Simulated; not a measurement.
# H6Cs2Cu, revPBE with spin-orbit coupling: a self-consistent calculation at fixed positions

Program: an electronic-structure code (development build), plane waves with its own PAW datasets. The cell is a known structure type with other elements put in, then strained and with its atoms displaced. It was generated, and needn't be a real material.

## Input

Lengths are in Å, energies in eV and positions fractional. Keys for the starting density, mixing and convergence are left out.

```yaml
crystal:
  lattice:
    - [-2.950329, 2.937846, 4.267688]
    - [2.867489, -2.864763, 4.157358]
    - [3.03519, 2.949623, -4.215975]
  atoms:
    - { symbol: H, position: [0.196822, 0.197817, 0.002666] }
    - { symbol: H, position: [0.799839, 0.79805, 0.994369] }
    - { symbol: H, position: [0.192874, 0.187874, 0.390292] }
    - { symbol: H, position: [0.192357, 0.807868, 0.002535] }
    - { symbol: H, position: [0.79923, 0.800307, 0.601053] }
    - { symbol: H, position: [0.805619, 0.191146, 0.996913] }
    - { symbol: Cs, position: [0.744563, 0.250122, 0.493322] }
    - { symbol: Cs, position: [0.251734, 0.757265, 0.50718] }
    - { symbol: Cu, position: [0.000203, 0.999959, 0.002439] }
kpoints:
  mp_grid: { grid: [4, 4, 4], shift: [0.5, 0.0, 0.0] }
magnetization:
  noncollinear: true
  spin_orbit: true
scf:
  occupations: { method: methfessel_paxton, width: 0.0731 }
hamiltonian:
  pseudopotentials: { kind: paw_fr }
  xc: revpbe
basis:
  ecutwfc: 420
```

## Result

- Free energy: -18087.1583 eV per cell, -2009.6843 eV per atom (its zero depends on the PAW datasets)
- Energy extrapolated to zero smearing: -18087.1585 eV per cell
- Valence electrons: 43
- k-points at the start of the run: 32
- Spin: spinor wavefunctions, with every site's spin moment under 0.01 μB

Electrons near each atom are the smooth valence density's integral over a sphere (radii in Å: H 0.66, Cs 1.40, Cu 1.40). The spheres may overlap, only waves up to 11 Å⁻¹ are summed, and the values aren't ionic charges.

| Atom | Electrons |
|---|---|
| H 1 | 0.63 |
| H 2 | 0.63 |
| H 3 | 0.63 |
| H 4 | 0.64 |
| H 5 | 0.62 |
| H 6 | 0.64 |
| Cs 7 | 6.73 |
| Cs 8 | 6.73 |
| Cu 9 | 19.23 |

Long-wave Fourier components of the smooth valence density, as its integral over the cell times exp(-iG·r), in electrons:

| h k l | d, Å | Re | Im |
|---|---|---|---|
| 1 0 -1 | 4.879 | 18.6 | 0.23 |
| 1 0 0 | 4.865 | 18.5 | 0.01 |
| 0 1 0 | 4.787 | 19.0 | 0.04 |
| 0 1 -1 | 4.784 | 18.9 | 0.26 |
| 0 0 1 | 4.228 | 8.46 | -0.26 |
| 1 1 -1 | 4.211 | 8.48 | 0.38 |
| 1 -1 0 | 4.107 | 8.76 | -0.39 |
| 1 1 -2 | 2.986 | 19.5 | 0.38 |
| 1 1 0 | 2.982 | 19.5 | -0.17 |
| 2 0 -1 | 2.980 | 19.6 | 0.34 |
| 1 -1 -1 | 2.950 | 19.4 | 0.44 |
| 1 -1 1 | 2.942 | 19.3 | -0.07 |
| 0 2 -1 | 2.902 | 19.1 | 0.02 |
| 2 1 -2 | 2.555 | 13.1 | 0.38 |

This state isn't known to be the ground state.
